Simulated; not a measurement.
# La2Ni2AlC, revPBE with spin-orbit coupling: a self-consistent calculation at fixed positions

Program: an electronic-structure code (development build), plane waves with its own PAW datasets. The cell is a known structure type with other elements put in, at an estimated volume. It was generated, and needn't be a real material.

## Input

Lengths are in Å, energies in eV and positions fractional. Keys for the starting density, mixing and convergence are left out.

```yaml
crystal:
  lattice:
    - [-2.119108, 3.097602, 4.604291]
    - [4.238217, 0.0, 0.0]
    - [2.119108, 3.097602, -4.604291]
  atoms:
    - { symbol: La, position: [0.18923, 0.68923, 0.81077] }
    - { symbol: La, position: [0.81077, 0.31077, 0.18923] }
    - { symbol: Ni, position: [0.29332, 0.0, 0.29332] }
    - { symbol: Ni, position: [0.70668, 0.0, 0.70668] }
    - { symbol: Al, position: [0.5, 0.5, 0.5] }
    - { symbol: C, position: [0.0, 0.0, 0.0] }
kpoints:
  mp_grid: { grid: [4, 5, 4], shift: [0.5, 0.5, 0.5] }
magnetization:
  noncollinear: true
  spin_orbit: true
scf:
  occupations: { method: fermi_dirac }
hamiltonian:
  pseudopotentials: { kind: paw_fr }
  xc: revpbe
basis:
  ecutwfc: 420
```

## Result

- Free energy: -25005.5476 eV per cell, -4167.5913 eV per atom (its zero depends on the PAW datasets)
- Energy extrapolated to zero smearing: -25005.4419 eV per cell
- Valence electrons: 65
- k-points at the start of the run: 26
- Spin: spinor wavefunctions, with every site's spin moment under 0.01 μB

Electrons near each atom are the smooth valence density's integral over a sphere (radii in Å: La 1.40, Ni 1.38, Al 1.40, C 1.06). The spheres may overlap, only waves up to 11 Å⁻¹ are summed, and the values aren't ionic charges.

| Atom | Electrons |
|---|---|
| La 1 | 8.21 |
| La 2 | 8.21 |
| Ni 3 | 18.02 |
| Ni 4 | 18.02 |
| Al 5 | 2.21 |
| C 6 | 3.85 |

Long-wave Fourier components of the smooth valence density, as its integral over the cell times exp(-iG·r), in electrons:

| h k l | d, Å | Re | Im |
|---|---|---|---|
| 0 0 1 | 5.140 | -1.57 | 0.00 |
| 1 0 0 | 5.140 | -1.57 | 0.00 |
| 1 0 -1 | 4.604 | 26.8 | 0.00 |
| 1 -1 -1 | 3.850 | 27.7 | 0.00 |
| 0 1 0 | 3.850 | 27.7 | 0.00 |
| 0 1 1 | 3.498 | -14.3 | 0.00 |
| 1 -1 0 | 3.498 | -14.3 | 0.00 |
| 1 0 1 | 3.098 | -12.1 | 0.00 |
| 0 1 -1 | 2.785 | 0.50 | 0.00 |
| 1 1 0 | 2.785 | 0.50 | 0.00 |
| 1 -1 -2 | 2.785 | 0.50 | 0.00 |
| 2 -1 -1 | 2.785 | 0.50 | 0.00 |
| 1 0 -2 | 2.750 | -11.4 | 0.00 |
| 2 0 -1 | 2.750 | -11.4 | 0.00 |

This state isn't known to be the ground state.
